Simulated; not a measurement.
# AgHo2Pb, PBE: a self-consistent calculation at fixed positions

Program: an electronic-structure code (development build), plane waves with its own PAW datasets. The cell is a known structure type with other elements put in, then strained and with its atoms displaced. It was generated, and needn't be a real material.

## Input

Lengths are in Å, energies in eV and positions fractional. Keys for the starting density, mixing and convergence are left out.

```yaml
crystal:
  lattice:
    - [-0.054804, 3.657887, 3.680056]
    - [3.582388, -0.081328, 3.70658]
    - [3.575175, 3.677197, -0.074115]
  atoms:
    - { symbol: Ag, position: [0.747854, 0.765826, 0.772476] }
    - { symbol: Ho, position: [0.218906, 0.275478, 0.219015], spin: 4.0 }
    - { symbol: Pb, position: [0.035328, 0.004158, 0.960677] }
    - { symbol: Ho, position: [0.529357, 0.471311, 0.527938], spin: 4.0 }
kpoints:
  mp_grid: { grid: [4, 4, 4], shift: [0.5, 0.0, 0.0] }
magnetization:
  spin_polarized: true
scf:
  occupations: { method: fermi_dirac, width: 0.0212 }
hamiltonian:
  pseudopotentials: { kind: paw }
  xc: pbe
basis:
  ecutwfc: 420
```

## Result

- Free energy: -42135.6424 eV per cell, -10533.9106 eV per atom (its zero depends on the PAW datasets)
- Energy extrapolated to zero smearing: -42135.6386 eV per cell
- Valence electrons: 75
- k-points at the start of the run: 32
- Spin: collinear
- Total spin moment of the cell: about 6.8 μB

Electrons near each atom are the smooth valence density's integral over a sphere (radii in Å: Ag 1.40, Ho 1.40, Pb 1.40). The spheres may overlap, only waves up to 11 Å⁻¹ are summed, and the values aren't ionic charges. The spin moments are the program's own, from other spheres that don't overlap.

| Atom | Electrons | Spin moment, μB |
|---|---|---|
| Ag 1 | 18.05 | 0.01 |
| Ho 2 | 19.07 | 3.34 |
| Pb 3 | 12.17 | 0.00 |
| Ho 4 | 19.01 | 3.33 |

Long-wave Fourier components of the smooth valence density, as its integral over the cell times exp(-iG·r), in electrons:

| h k l | d, Å | Re | Im |
|---|---|---|---|
| 0 1 0 | 4.293 | -7.21 | -4.15 |
| 0 0 1 | 4.281 | -1.05 | 4.47 |
| 1 0 0 | 4.254 | -3.30 | 0.09 |
| 1 1 1 | 4.169 | -13.2 | 3.88 |
| 1 1 0 | 3.729 | -5.52 | -1.61 |
| 1 0 1 | 3.707 | -5.03 | -9.27 |
| 0 1 1 | 3.606 | -5.09 | 4.86 |
| 0 1 -1 | 2.666 | 41.0 | -1.26 |
| 1 0 -1 | 2.610 | 41.1 | -1.21 |
| 1 -1 0 | 2.607 | 40.3 | -0.06 |
| 2 1 1 | 2.594 | 39.6 | -3.09 |
| 1 2 1 | 2.575 | 41.0 | -2.89 |
| 1 1 2 | 2.563 | 38.5 | -1.73 |
| 1 1 -1 | 2.262 | -8.30 | -5.25 |

This state isn't known to be the ground state. An open f shell has many self-consistent states, and a run often ends in a higher one.
